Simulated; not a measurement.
# Rh4Nd2, PBE: a self-consistent calculation at fixed positions

Program: an electronic-structure code (development build), plane waves with its own PAW datasets. The cell is a known structure type with other elements put in, at an estimated volume. It was generated, and needn't be a real material.

## Input

Lengths are in Å, energies in eV and positions fractional. Keys for the starting density, mixing and convergence are left out.

```yaml
crystal:
  lattice:
    - [0.0, 3.823661, 3.823661]
    - [3.823661, 0.0, 3.823661]
    - [3.823661, 3.823661, 0.0]
  atoms:
    - { symbol: Rh, position: [0.625, 0.625, 0.625] }
    - { symbol: Rh, position: [0.125, 0.625, 0.625] }
    - { symbol: Rh, position: [0.625, 0.625, 0.125] }
    - { symbol: Rh, position: [0.625, 0.125, 0.625] }
    - { symbol: Nd, position: [0.0, 0.0, 0.0] }
    - { symbol: Nd, position: [0.25, 0.25, 0.25] }
kpoints:
  mp_grid: { grid: [4, 4, 4], shift: [0.0, 0.0, 0.0] }
magnetization:
  spin_polarized: false
scf:
  occupations: { method: fermi_dirac, width: 0.0358 }
  lower_state_search: "off"
hamiltonian:
  pseudopotentials: { kind: paw }
  xc: pbe
basis:
  ecutwfc: 420
```

## Result

- Free energy: -40274.2282 eV per cell, -6712.3714 eV per atom (its zero depends on the PAW datasets)
- Energy extrapolated to zero smearing: -40274.1552 eV per cell
- Valence electrons: 96
- k-points at the start of the run: 8
- Spin: not polarised

Electrons near each atom are the smooth valence density's integral over a sphere (radii in Å: Rh 1.40, Nd 1.40). The spheres may overlap, only waves up to 11 Å⁻¹ are summed, and the values aren't ionic charges.

| Atom | Electrons |
|---|---|
| Rh 1 | 16.30 |
| Rh 2 | 16.30 |
| Rh 3 | 16.30 |
| Rh 4 | 16.30 |
| Nd 5 | 11.62 |
| Nd 6 | 11.62 |

Long-wave Fourier components of the smooth valence density, as the integral over the cell of the density times exp(-iG·r), in electrons:

| h k l | d, Å | Re | Im |
|---|---|---|---|
| 1 1 1 | 4.415 | -9.73 | -9.73 |
| 0 0 1 | 4.415 | -9.73 | 9.73 |
| 0 1 0 | 4.415 | -9.73 | 9.73 |
| 1 0 0 | 4.415 | -9.73 | 9.73 |
| 1 2 1 | 2.704 | 11.2 | 0.00 |
| 2 1 1 | 2.704 | 11.2 | 0.00 |
| 0 1 -1 | 2.704 | 11.2 | 0.00 |
| 1 0 -1 | 2.704 | 11.2 | 0.00 |
| 1 1 2 | 2.704 | 11.2 | 0.00 |
| 1 -1 0 | 2.704 | 11.2 | 0.00 |
| 0 1 2 | 2.306 | 15.8 | 15.8 |
| 0 2 1 | 2.306 | 15.8 | 15.8 |
| 1 0 2 | 2.306 | 15.8 | 15.8 |
| 1 2 0 | 2.306 | 15.8 | 15.8 |

This state isn't known to be the ground state. Spin polarisation was switched off, and a magnetic state may lie much lower.
